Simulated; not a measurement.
# Pd4Zr2, a composed functional: a self-consistent calculation at fixed positions

Program: an electronic-structure code (development build), plane waves with its own PAW datasets. The cell is a known structure type with other elements put in, at an estimated volume. It was generated, and needn't be a real material.

## Input

Lengths are in Å, energies in eV and positions fractional. Keys for the starting density, mixing and convergence are left out.

```yaml
crystal:
  lattice:
    - [0.0, 3.58213714, 3.58213714]
    - [3.58213714, 0.0, 3.58213714]
    - [3.58213714, 3.58213714, 0.0]
  atoms:
    - { symbol: Pd, position: [0.625, 0.625, 0.625] }
    - { symbol: Pd, position: [0.125, 0.625, 0.625] }
    - { symbol: Pd, position: [0.625, 0.625, 0.125] }
    - { symbol: Pd, position: [0.625, 0.125, 0.625] }
    - { symbol: Zr, position: [0.0, 0.0, 0.0] }
    - { symbol: Zr, position: [0.25, 0.25, 0.25] }
kpoints:
  mp_grid: { grid: [4, 4, 4], shift: [0.0, 0.0, 0.0] }
magnetization:
  spin_polarized: false
scf:
  occupations: { method: fermi_dirac }
  lower_state_search: "off"
hamiltonian:
  pseudopotentials: { kind: paw }
  xc: { exchange: { slater: 0.41, rpw86: 0.59 }, correlation: pbesol }
basis:
  ecutwfc: 420
```

## Result

- Free energy: -36044.4407 eV per cell, -6007.4068 eV per atom (its zero depends on the PAW datasets)
- Energy extrapolated to zero smearing: -36044.3434 eV per cell
- Valence electrons: 96
- k-points at the start of the run: 8
- Spin: not polarised

Electrons near each atom are the smooth valence density's integral over a sphere (radii in Å: Pd 1.40, Zr 1.40). The spheres may overlap, only waves up to 11 Å⁻¹ are summed, and the values aren't ionic charges.

| Atom | Electrons |
|---|---|
| Pd 1 | 17.81 |
| Pd 2 | 17.81 |
| Pd 3 | 17.81 |
| Pd 4 | 17.81 |
| Zr 5 | 10.10 |
| Zr 6 | 10.10 |

Long-wave Fourier components of the smooth valence density, as the integral over the cell of the density times exp(-iG·r), in electrons:

| h k l | d, Å | Re | Im |
|---|---|---|---|
| 0 0 1 | 4.136 | -12.0 | 12.0 |
| 0 1 0 | 4.136 | -12.0 | 12.0 |
| 1 0 0 | 4.136 | -12.0 | 12.0 |
| 1 1 1 | 4.136 | -12.0 | -12.0 |
| 0 1 -1 | 2.533 | 9.35 | 0.00 |
| 1 0 -1 | 2.533 | 9.35 | 0.00 |
| 1 1 2 | 2.533 | 9.35 | 0.00 |
| 1 -1 0 | 2.533 | 9.35 | 0.00 |
| 1 2 1 | 2.533 | 9.35 | 0.00 |
| 2 1 1 | 2.533 | 9.35 | 0.00 |
| 0 1 2 | 2.160 | 15.3 | 15.3 |
| 0 2 1 | 2.160 | 15.3 | 15.3 |
| 1 0 2 | 2.160 | 15.3 | 15.3 |
| 1 1 -1 | 2.160 | 15.3 | -15.3 |

This state isn't known to be the ground state.
